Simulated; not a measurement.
# O4Pb4Co4, r2SCAN +U: a self-consistent calculation at fixed positions

Program: an electronic-structure code (development build), plane waves with its own PAW datasets. The cell is a known structure type with other elements put in, at an estimated volume. It was generated, and needn't be a real material.

## Input

Lengths are in Å, energies in eV and positions fractional. Keys for the starting density, mixing and convergence are left out.

```yaml
crystal:
  lattice:
    - [-4.63146888, 0.0, 5.37181142]
    - [-4.63146888, 0.0, -5.37181142]
    - [0.0, 4.66151924, 2.68590571]
  atoms:
    - { symbol: O, position: [0.44185, 0.30815, 0.7342], spin: 0.0 }
    - { symbol: O, position: [0.94185, 0.80815, 0.7342], spin: 0.0 }
    - { symbol: O, position: [0.05895, 0.19105, 0.2658], spin: 0.0 }
    - { symbol: O, position: [0.55895, 0.69105, 0.2658], spin: 0.0 }
    - { symbol: Pb, position: [0.21125, 0.53875, 0.655], spin: 0.0 }
    - { symbol: Pb, position: [0.71125, 0.03875, 0.655], spin: 0.0 }
    - { symbol: Pb, position: [0.28875, 0.96125, 0.345], spin: 0.0 }
    - { symbol: Pb, position: [0.78875, 0.46125, 0.345], spin: 0.0 }
    - { symbol: Co, position: [0.0031, 0.9969, 0.0], spin: 3.0 }
    - { symbol: Co, position: [0.5031, 0.4969, 0.0], spin: 3.0 }
    - { symbol: Co, position: [0.2531, 0.2469, 0.0], spin: 3.0 }
    - { symbol: Co, position: [0.7531, 0.7469, 0.0], spin: 3.0 }
kpoints:
  mp_grid: { grid: [3, 3, 4], shift: [0.5, 0.5, 0.5] }
magnetization:
  spin_polarized: true
scf:
  occupations: { method: fermi_dirac }
  lower_state_search: full
hamiltonian:
  pseudopotentials: { kind: paw }
  xc: r2scan
  hubbard:
    projectors: all-electron-ortho-atomic
    sites: [{ species: Co, l: d, u_eff: 5.63 }]
basis:
  ecutwfc: 500
```

## Result

- Free energy: -70467.7415 eV per cell, -5872.3118 eV per atom (its zero depends on the PAW datasets)
- Energy extrapolated to zero smearing: -70467.6681 eV per cell
- Valence electrons: 148
- k-points at the start of the run: 18 (the crystal's symmetry wasn't imposed)
- Spin: collinear
- Total spin moment of the cell: about -0.2 μB

Electrons near each atom are the smooth valence density's integral over a sphere (radii in Å: O 0.95, Pb 1.40, Co 1.39). The spheres may overlap, only waves up to 11 Å⁻¹ are summed, and the values aren't ionic charges. The spin moments are the program's own, from other spheres that don't overlap.

| Atom | Electrons | Spin moment, μB |
|---|---|---|
| O 1 | 5.89 | -0.01 |
| O 2 | 5.89 | -0.01 |
| O 3 | 5.89 | -0.01 |
| O 4 | 5.89 | -0.01 |
| Pb 5 | 11.83 | -0.01 |
| Pb 6 | 11.83 | -0.01 |
| Pb 7 | 11.83 | -0.01 |
| Pb 8 | 11.83 | -0.01 |
| Co 9 | 17.93 | 1.80 |
| Co 10 | 17.93 | 1.80 |
| Co 11 | 17.92 | -1.81 |
| Co 12 | 17.92 | -1.81 |

Long-wave Fourier components of the smooth valence density, as its integral over the cell times exp(-iG·r), in electrons:

| h k l | d, Å | Re | Im |
|---|---|---|---|
| 0 0 1 | 4.662 | 33.6 | 0.00 |
| 1 -1 0 | 4.654 | 53.7 | -2.37 |
| 1 -1 1 | 4.654 | 53.7 | -2.37 |
| 1 1 1 | 3.285 | -45.3 | 0.00 |
| 1 1 -1 | 3.285 | 45.3 | 0.00 |
| 0 2 0 | 3.283 | 14.8 | -0.06 |
| 0 2 -1 | 3.283 | -14.7 | 0.06 |
| 2 0 0 | 3.283 | -14.7 | -0.06 |
| 2 0 1 | 3.283 | 14.7 | 0.06 |
| 1 -1 2 | 2.690 | 60.0 | -1.78 |
| 1 -1 -1 | 2.690 | 60.0 | -1.78 |
| 2 -2 1 | 2.686 | 90.4 | -3.84 |
| 0 0 2 | 2.331 | 21.1 | 0.00 |
| 2 -2 0 | 2.327 | 29.0 | -3.33 |

This state isn't known to be the ground state.
